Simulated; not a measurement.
# F6CrCs2, PBE: a self-consistent calculation at fixed positions

Program: an electronic-structure code (development build), plane waves with its own PAW datasets. The cell is strained, with displaced atoms. It was generated, and needn't be a real material.

## Input

Lengths are in Å, energies in eV and positions fractional. Keys for the starting density, mixing and convergence are left out.

```yaml
crystal:
  lattice:
    - [0.000599, 4.507292, 4.506189]
    - [4.513708, -0.003057, 4.509845]
    - [4.511187, 4.508426, -0.000535]
  atoms:
    - { symbol: F, position: [0.796086, 0.229961, 0.185272] }
    - { symbol: F, position: [0.15192, 0.852183, 0.220391] }
    - { symbol: F, position: [0.198096, 0.813978, 0.843014] }
    - { symbol: F, position: [0.844933, 0.147876, 0.83158] }
    - { symbol: F, position: [0.136494, 0.203014, 0.812672] }
    - { symbol: F, position: [0.805091, 0.793678, 0.175466] }
    - { symbol: Cr, position: [0.983356, 0.999002, 0.017471] }
    - { symbol: Cs, position: [0.263446, 0.247966, 0.24517] }
    - { symbol: Cs, position: [0.692011, 0.761773, 0.80656] }
kpoints:
  mp_grid: { grid: [4, 4, 4], shift: [0.0, 0.0, 0.0] }
magnetization:
  spin_polarized: false
scf:
  occupations: { method: fermi_dirac }
  lower_state_search: "off"
hamiltonian:
  pseudopotentials: { kind: paw }
  xc: pbe
basis:
  ecutwfc: 420
```

## Result

- Free energy: -19571.7683 eV per cell, -2174.6409 eV per atom (its zero depends on the PAW datasets)
- Energy extrapolated to zero smearing: -19571.5881 eV per cell
- Valence electrons: 74
- k-points at the start of the run: 36
- Spin: not polarised

Electrons near each atom are the smooth valence density's integral over a sphere (radii in Å: F 0.96, Cr 1.40, Cs 1.40). The spheres may overlap, only waves up to 11 Å⁻¹ are summed, and the values aren't ionic charges.

| Atom | Electrons |
|---|---|
| F 1 | 6.75 |
| F 2 | 6.81 |
| F 3 | 6.86 |
| F 4 | 7.10 |
| F 5 | 6.89 |
| F 6 | 6.79 |
| Cr 7 | 19.35 |
| Cs 8 | 6.69 |
| Cs 9 | 6.70 |

Long-wave Fourier components of the smooth valence density, as its integral over the cell times exp(-iG·r), in electrons:

| h k l | d, Å | Re | Im |
|---|---|---|---|
| 0 1 0 | 5.211 | 27.1 | -0.32 |
| 0 0 1 | 5.207 | 30.0 | -2.88 |
| 1 1 1 | 5.207 | 25.9 | -0.79 |
| 1 0 0 | 5.206 | 26.9 | 2.21 |
| 0 1 1 | 4.512 | 16.5 | 1.51 |
| 1 0 1 | 4.509 | 18.3 | 3.16 |
| 1 1 0 | 4.508 | 17.5 | -2.99 |
| 1 2 1 | 3.190 | 10.1 | -1.38 |
| 1 -1 0 | 3.190 | 13.7 | 2.38 |
| 0 1 -1 | 3.190 | 12.5 | 0.69 |
| 1 1 2 | 3.189 | 12.1 | 5.28 |
| 1 0 -1 | 3.188 | 11.6 | 3.98 |
| 2 1 1 | 3.187 | 13.9 | -2.41 |
| 0 2 1 | 2.722 | 8.66 | 1.39 |

This state isn't known to be the ground state.
